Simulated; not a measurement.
# O2, r2SCAN: a self-consistent calculation at fixed positions

Program: an electronic-structure code (development build), plane waves with its own PAW datasets. The system is an isolated atom, molecule or cluster in a periodic box.

## Input

Lengths are in Å, energies in eV and positions fractional. Keys for the starting density, mixing and convergence are left out.

```yaml
crystal:
  lattice:
    - [10.978888, 0.0, 0.0]
    - [0.0, 10.597996, 0.0]
    - [0.0, 0.0, 12.56346]
  atoms:
    - { symbol: O, position: [0.840261, 0.737372, 0.591211] }
    - { symbol: O, position: [0.743634, 0.632274, 0.656562] }
kpoints:
  mp_grid: { grid: [1, 1, 1], shift: [0.0, 0.0, 0.0] }
magnetization:
  spin_polarized: false
scf:
  occupations: { method: fermi_dirac }
  lower_state_search: "off"
hamiltonian:
  pseudopotentials: { kind: paw }
  xc: r2scan
basis:
  ecutwfc: 500
```

## Result

- Free energy: -1126.6717 eV per cell, -563.3358 eV per atom (its zero depends on the PAW datasets)
- Energy extrapolated to zero smearing: -1126.5331 eV per cell
- Valence electrons: 12
- k-points at the start of the run: 1
- Spin: not polarised

Electrons near each atom are the smooth valence density's integral over a sphere (radii in Å: O 0.95). The spheres may overlap, only waves up to 11 Å⁻¹ are summed, and the values aren't ionic charges.

| Atom | Electrons |
|---|---|
| O 1 | 5.09 |
| O 2 | 5.09 |

Long-wave Fourier components of the smooth valence density, as its integral over the cell times exp(-iG·r), in electrons:

| h k l | d, Å | Re | Im |
|---|---|---|---|
| 0 0 1 | 12.563 | -8.18 | 8.07 |
| 1 0 0 | 10.979 | 2.90 | 10.7 |
| 0 1 0 | 10.598 | -4.38 | 10.1 |
| 1 0 1 | 8.267 | -9.79 | -5.72 |
| 1 0 -1 | 8.267 | 4.91 | -8.69 |
| 0 1 1 | 8.101 | -4.06 | -10.5 |
| 0 1 -1 | 8.101 | 9.10 | -3.67 |
| 1 1 0 | 7.625 | -9.05 | -1.33 |
| 1 -1 0 | 7.625 | 8.82 | -7.03 |
| 1 1 1 | 6.518 | 8.12 | -5.95 |
| 1 1 -1 | 6.518 | 4.49 | 5.95 |
| 1 -1 1 | 6.518 | -1.28 | 10.7 |
| 1 -1 -1 | 6.518 | -10.8 | -1.14 |
| 0 0 2 | 6.282 | 0.14 | -10.1 |

This state isn't known to be the ground state.
